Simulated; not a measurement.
# Se2Ir2, r2SCAN +U: a self-consistent calculation at fixed positions

Program: an electronic-structure code (development build), plane waves with its own PAW datasets. The cell is a known structure type with other elements put in, at an estimated volume. It was generated, and needn't be a real material.

## Input

Lengths are in Å, energies in eV and positions fractional. Keys for the starting density, mixing and convergence are left out.

```yaml
crystal:
  lattice:
    - [2.623981, 5.247962, 2.623981]
    - [2.623981, 0.0, 2.623981]
    - [-2.623981, 0.0, 2.623981]
  atoms:
    - { symbol: Se, position: [0.0, 0.5, 0.5], spin: 0.0 }
    - { symbol: Se, position: [0.5, 0.5, 0.0], spin: 0.0 }
    - { symbol: Ir, position: [0.0, 0.0, 0.0], spin: 1.0 }
    - { symbol: Ir, position: [0.5, 0.0, 0.5], spin: -1.0 }
kpoints:
  mp_grid: { grid: [4, 6, 5], shift: [0.0, 0.0, 0.0] }
magnetization:
  spin_polarized: true
scf:
  occupations: { method: gaussian, width: 0.0195 }
hamiltonian:
  pseudopotentials: { kind: paw }
  xc: r2scan
  hubbard:
    projectors: all-electron-ortho-atomic
    sites: [{ species: Ir, l: d, u_eff: 0.7 }]
    double_counting: amf
basis:
  ecutwfc: 500
```

## Result

- Free energy: -34852.0990 eV per cell, -8713.0247 eV per atom (its zero depends on the PAW datasets)
- Energy extrapolated to zero smearing: -34852.0988 eV per cell
- Valence electrons: 66
- k-points at the start of the run: 42
- Spin: collinear
- Total spin moment of the cell: about 0.1 μB

Electrons near each atom are the smooth valence density's integral over a sphere (radii in Å: Se 1.40, Ir 1.40). The spheres may overlap, only waves up to 11 Å⁻¹ are summed, and the values aren't ionic charges. The spin moments are the program's own, from other spheres that don't overlap.

| Atom | Electrons | Spin moment, μB |
|---|---|---|
| Se 1 | 15.28 | 0.00 |
| Se 2 | 15.28 | 0.00 |
| Ir 3 | 15.90 | 0.05 |
| Ir 4 | 15.90 | 0.05 |

Long-wave Fourier components of the smooth valence density, as its integral over the cell times exp(-iG·r), in electrons:

| h k l | d, Å | Re | Im |
|---|---|---|---|
| 0 1 0 | 3.030 | -1.61 | 0.00 |
| 1 0 1 | 3.030 | -1.60 | 0.00 |
| 1 0 -1 | 3.030 | -1.60 | 0.00 |
| 2 1 0 | 3.030 | -1.60 | 0.00 |
| 1 1 1 | 2.624 | 36.9 | 0.00 |
| 1 1 -1 | 2.624 | 36.9 | 0.00 |
| 2 0 0 | 2.624 | 36.9 | 0.00 |
| 0 0 2 | 1.855 | 24.3 | 0.00 |
| 1 -1 1 | 1.855 | 24.3 | 0.00 |
| 1 -1 -1 | 1.855 | 24.3 | 0.00 |
| 2 2 0 | 1.855 | 24.3 | 0.00 |
| 3 1 1 | 1.855 | 24.3 | 0.00 |
| 3 1 -1 | 1.855 | 24.3 | 0.00 |
| 0 1 2 | 1.582 | -5.26 | 0.00 |

This state isn't known to be the ground state.
